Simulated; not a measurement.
# ScO, HSE06: a self-consistent calculation at fixed positions

Program: an electronic-structure code (development build), plane waves with its own PAW datasets. The cell is a known structure type with other elements put in, at an estimated volume. It was generated, and needn't be a real material.

## Input

Lengths are in Å, energies in eV and positions fractional. Keys for the starting density, mixing and convergence are left out.

```yaml
crystal:
  lattice:
    - [0.0, 2.303158, 2.303158]
    - [2.303158, 0.0, 2.303158]
    - [2.303158, 2.303158, 0.0]
  atoms:
    - { symbol: Sc, position: [0.0, 0.0, 0.0] }
    - { symbol: O, position: [0.5, 0.5, 0.5] }
kpoints:
  mp_grid: { grid: [4, 4, 4], shift: [0, 0, 0] }
magnetization:
  spin_polarized: false
scf:
  occupations: { method: fermi_dirac }
hamiltonian:
  pseudopotentials: { kind: paw }
  xc: hse06
basis:
  ecutwfc: 420
```

## Result

The hybrid ran on the mesh above. Its free energy and density were then corrected to a 7×7×7 mesh, by adding the change that a PBE run showed between the two meshes.

- Free energy: -2706.2950 eV per cell, -1353.1475 eV per atom (its zero depends on the PAW datasets)
- Valence electrons: 17
- k-points at the start of the run: 8
- Spin: not polarised

Electrons near each atom are the smooth valence density's integral over a sphere (radii in Å: Sc 1.40, O 0.95). The spheres may overlap, only waves up to 11 Å⁻¹ are summed, and the values aren't ionic charges.

| Atom | Electrons |
|---|---|
| Sc 1 | 9.72 |
| O 2 | 5.71 |

Long-wave Fourier components of the smooth valence density, as its integral over the cell times exp(-iG·r), in electrons:

| h k l | d, Å | Re | Im |
|---|---|---|---|
| 0 0 1 | 2.659 | 1.56 | 0.00 |
| 0 1 0 | 2.659 | 1.56 | 0.00 |
| 1 0 0 | 2.659 | 1.56 | 0.00 |
| 1 1 1 | 2.659 | 1.56 | 0.00 |
| 0 1 1 | 2.303 | 8.49 | 0.00 |
| 1 0 1 | 2.303 | 8.49 | 0.00 |
| 1 1 0 | 2.303 | 8.49 | 0.00 |
| 0 1 -1 | 1.629 | 4.98 | 0.00 |
| 1 0 -1 | 1.629 | 4.98 | 0.00 |
| 1 1 2 | 1.629 | 4.98 | 0.00 |
| 1 -1 0 | 1.629 | 4.98 | 0.00 |
| 1 2 1 | 1.629 | 4.98 | 0.00 |
| 2 1 1 | 1.629 | 4.98 | 0.00 |
| 0 1 2 | 1.389 | 0.49 | 0.00 |

This state isn't known to be the ground state.
